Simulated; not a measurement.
# Cr2ONBr2, a composed functional: a self-consistent calculation at fixed positions

Program: an electronic-structure code (development build), plane waves with its own PAW datasets. The cell is a crystal's, with a point defect. It was generated, and needn't be a real material.

## Input

Lengths are in Å, energies in eV and positions fractional. Keys for the starting density, mixing and convergence are left out.

```yaml
crystal:
  lattice:
    - [3.884096, -0.012112, 0.027672]
    - [-0.010133, 3.259805, -0.000901]
    - [0.059886, -0.00233, 8.462821]
  atoms:
    - { symbol: Cr, position: [0.256341, 0.224286, 0.093745] }
    - { symbol: Cr, position: [0.713409, 0.689027, 0.907507] }
    - { symbol: O, position: [0.244463, 0.721645, 0.973039] }
    - { symbol: "N", position: [0.73583, 0.244289, 0.018931] }
    - { symbol: Br, position: [0.227236, 0.785429, 0.301342] }
    - { symbol: Br, position: [0.777797, 0.205087, 0.689265] }
kpoints:
  mp_grid: { grid: [5, 6, 2], shift: [0.5, 0.0, 0.0] }
magnetization:
  spin_polarized: false
scf:
  occupations: { method: fermi_dirac }
  lower_state_search: "off"
hamiltonian:
  pseudopotentials: { kind: paw }
  xc: { exchange: r2scan, correlation: pbesol }
basis:
  ecutwfc: 500
```

## Result

- Free energy: -13328.0053 eV per cell, -2221.3342 eV per atom (its zero depends on the PAW datasets)
- Energy extrapolated to zero smearing: -13327.8668 eV per cell
- Valence electrons: 53
- k-points at the start of the run: 32
- Spin: not polarised

Electrons near each atom are the smooth valence density's integral over a sphere (radii in Å: Cr 1.40, O 0.95, N 1.02, Br 1.40). The spheres may overlap, only waves up to 11 Å⁻¹ are summed, and the values aren't ionic charges.

| Atom | Electrons |
|---|---|
| Cr 1 | 14.14 |
| Cr 2 | 14.34 |
| O 3 | 5.82 |
| N 4 | 5.09 |
| Br 5 | 6.25 |
| Br 6 | 6.19 |

Long-wave Fourier components of the smooth valence density, as its integral over the cell times exp(-iG·r), in electrons:

| h k l | d, Å | Re | Im |
|---|---|---|---|
| 0 0 1 | 8.462 | 28.0 | 0.21 |
| 0 0 2 | 4.231 | 10.7 | 0.21 |
| 1 0 0 | 3.884 | -1.77 | -1.32 |
| 1 0 1 | 3.549 | -19.6 | -2.25 |
| 1 0 -1 | 3.511 | 13.7 | -0.47 |
| 0 1 0 | 3.260 | -1.12 | 0.38 |
| 0 1 -1 | 3.042 | 2.82 | 3.41 |
| 0 1 1 | 3.041 | -8.52 | -2.17 |
| 1 0 2 | 2.882 | -12.7 | -2.13 |
| 1 0 -2 | 2.841 | 9.19 | 0.90 |
| 0 0 3 | 2.821 | 7.94 | 1.34 |
| 0 1 -2 | 2.583 | 17.2 | 5.05 |
| 0 1 2 | 2.582 | -21.4 | -3.96 |
| 1 -1 0 | 2.505 | 5.83 | -2.40 |

This state isn't known to be the ground state.
